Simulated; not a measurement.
# Ba2O6Zn2, PBE: a self-consistent calculation at fixed positions

Program: an electronic-structure code (development build), plane waves with its own PAW datasets. The cell is a known structure type with other elements put in, at an estimated volume. It was generated, and needn't be a real material.

## Input

Lengths are in Å, energies in eV and positions fractional. Keys for the starting density, mixing and convergence are left out.

```yaml
crystal:
  lattice:
    - [5.823963, 0.0, 0.0]
    - [2.902293, 5.049279, 0.0]
    - [2.902293, 1.679357, 4.761826]
  atoms:
    - { symbol: Ba, position: [0.25, 0.25, 0.25] }
    - { symbol: Ba, position: [0.75, 0.75, 0.75] }
    - { symbol: O, position: [0.79914, 0.70086, 0.25] }
    - { symbol: O, position: [0.25, 0.79914, 0.70086] }
    - { symbol: O, position: [0.70086, 0.25, 0.79914] }
    - { symbol: O, position: [0.20086, 0.29914, 0.75] }
    - { symbol: O, position: [0.75, 0.20086, 0.29914] }
    - { symbol: O, position: [0.29914, 0.75, 0.20086] }
    - { symbol: Zn, position: [0.0, 0.0, 0.0] }
    - { symbol: Zn, position: [0.5, 0.5, 0.5] }
kpoints:
  mp_grid: { grid: [4, 4, 4], shift: [0.0, 0.0, 0.0] }
magnetization:
  spin_polarized: false
scf:
  occupations: { method: fermi_dirac }
  lower_state_search: "off"
hamiltonian:
  pseudopotentials: { kind: paw }
  xc: pbe
basis:
  ecutwfc: 420
```

## Result

- Free energy: -21940.8382 eV per cell, -2194.0838 eV per atom (its zero depends on the PAW datasets)
- Energy extrapolated to zero smearing: -21940.6370 eV per cell
- Valence electrons: 80
- k-points at the start of the run: 13
- Spin: not polarised

Electrons near each atom are the smooth valence density's integral over a sphere (radii in Å: Ba 1.40, O 0.95, Zn 1.40). The spheres may overlap, only waves up to 11 Å⁻¹ are summed, and the values aren't ionic charges.

| Atom | Electrons |
|---|---|
| Ba 1 | 7.40 |
| Ba 2 | 7.40 |
| O 3 | 5.51 |
| O 4 | 5.51 |
| O 5 | 5.51 |
| O 6 | 5.51 |
| O 7 | 5.51 |
| O 8 | 5.51 |
| Zn 9 | 11.57 |
| Zn 10 | 11.57 |

Long-wave Fourier components of the smooth valence density, as its integral over the cell times exp(-iG·r), in electrons:

| h k l | d, Å | Re | Im |
|---|---|---|---|
| 1 0 1 | 4.122 | 17.6 | 0.00 |
| 0 1 1 | 4.122 | 17.6 | 0.00 |
| 1 1 0 | 4.122 | 17.6 | 0.00 |
| 0 1 -1 | 2.917 | 13.3 | 0.00 |
| 1 0 -1 | 2.917 | 13.3 | 0.00 |
| 1 -1 0 | 2.917 | 13.3 | 0.00 |
| 1 1 2 | 2.912 | 14.9 | 0.00 |
| 2 1 1 | 2.912 | 14.9 | 0.00 |
| 1 2 1 | 2.912 | 14.9 | 0.00 |
| 1 0 2 | 2.486 | -9.11 | 0.00 |
| 2 1 0 | 2.486 | -9.11 | 0.00 |
| 0 1 2 | 2.486 | 9.11 | 0.00 |
| 0 2 1 | 2.486 | -9.11 | 0.00 |
| 1 2 0 | 2.486 | 9.11 | 0.00 |

This state isn't known to be the ground state.
